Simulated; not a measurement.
# PbAuTb, a composed functional: a self-consistent calculation at fixed positions

Program: an electronic-structure code (development build), plane waves with its own PAW datasets. The cell is a known structure type with other elements put in, then strained and with its atoms displaced. It was generated, and needn't be a real material.

## Input

Lengths are in Å, energies in eV and positions fractional. Keys for the starting density, mixing and convergence are left out.

```yaml
crystal:
  lattice:
    - [0.02638, 3.274194, 3.338985]
    - [3.397892, -0.019856, 3.385221]
    - [3.424002, 3.34654, -0.045966]
  atoms:
    - { symbol: Pb, position: [0.988453, 0.00639, 0.992748] }
    - { symbol: Au, position: [0.242711, 0.240672, 0.282844] }
    - { symbol: Tb, position: [0.507848, 0.513612, 0.494411] }
kpoints:
  mp_grid: { grid: [5, 5, 5], shift: [0.0, 0.0, 0.0] }
magnetization:
  spin_polarized: false
scf:
  occupations: { method: fermi_dirac }
  lower_state_search: "off"
hamiltonian:
  pseudopotentials: { kind: paw }
  xc:
    exchange: { pbe: { weight: 1.0, kappa: 0.551, mu: 0.2687 } }
    correlation: { pbe: { weight: 1.0, beta: 0.0597 } }
basis:
  ecutwfc: 420
```

## Result

- Free energy: -35177.7463 eV per cell, -11725.9154 eV per atom (its zero depends on the PAW datasets)
- Energy extrapolated to zero smearing: -35177.3380 eV per cell
- Valence electrons: 52
- k-points at the start of the run: 63
- Spin: not polarised

Electrons near each atom are the smooth valence density's integral over a sphere (radii in Å: Pb 1.40, Au 1.40, Tb 1.40). The spheres may overlap, only waves up to 11 Å⁻¹ are summed, and the values aren't ionic charges.

| Atom | Electrons |
|---|---|
| Pb 1 | 12.18 |
| Au 2 | 18.04 |
| Tb 3 | 16.94 |

Long-wave Fourier components of the smooth valence density, as its integral over the cell times exp(-iG·r), in electrons:

| h k l | d, Å | Re | Im |
|---|---|---|---|
| 0 0 1 | 3.944 | -7.29 | -14.0 |
| 0 1 0 | 3.903 | -3.47 | -13.3 |
| 1 1 1 | 3.872 | -2.87 | 16.1 |
| 1 0 0 | 3.832 | -3.69 | -12.6 |
| 0 1 1 | 3.397 | 8.35 | 1.32 |
| 1 1 0 | 3.384 | 8.14 | -2.78 |
| 1 0 1 | 3.319 | 8.17 | 2.82 |
| 0 1 -1 | 2.403 | 24.0 | 0.78 |
| 1 2 1 | 2.398 | 24.2 | -1.95 |
| 1 0 -1 | 2.397 | 24.1 | 1.65 |
| 1 1 2 | 2.393 | 23.9 | -2.72 |
| 1 -1 0 | 2.356 | 23.8 | 0.84 |
| 2 1 1 | 2.338 | 23.4 | -1.07 |
| 0 1 2 | 2.058 | -1.07 | 7.17 |

This state isn't known to be the ground state.
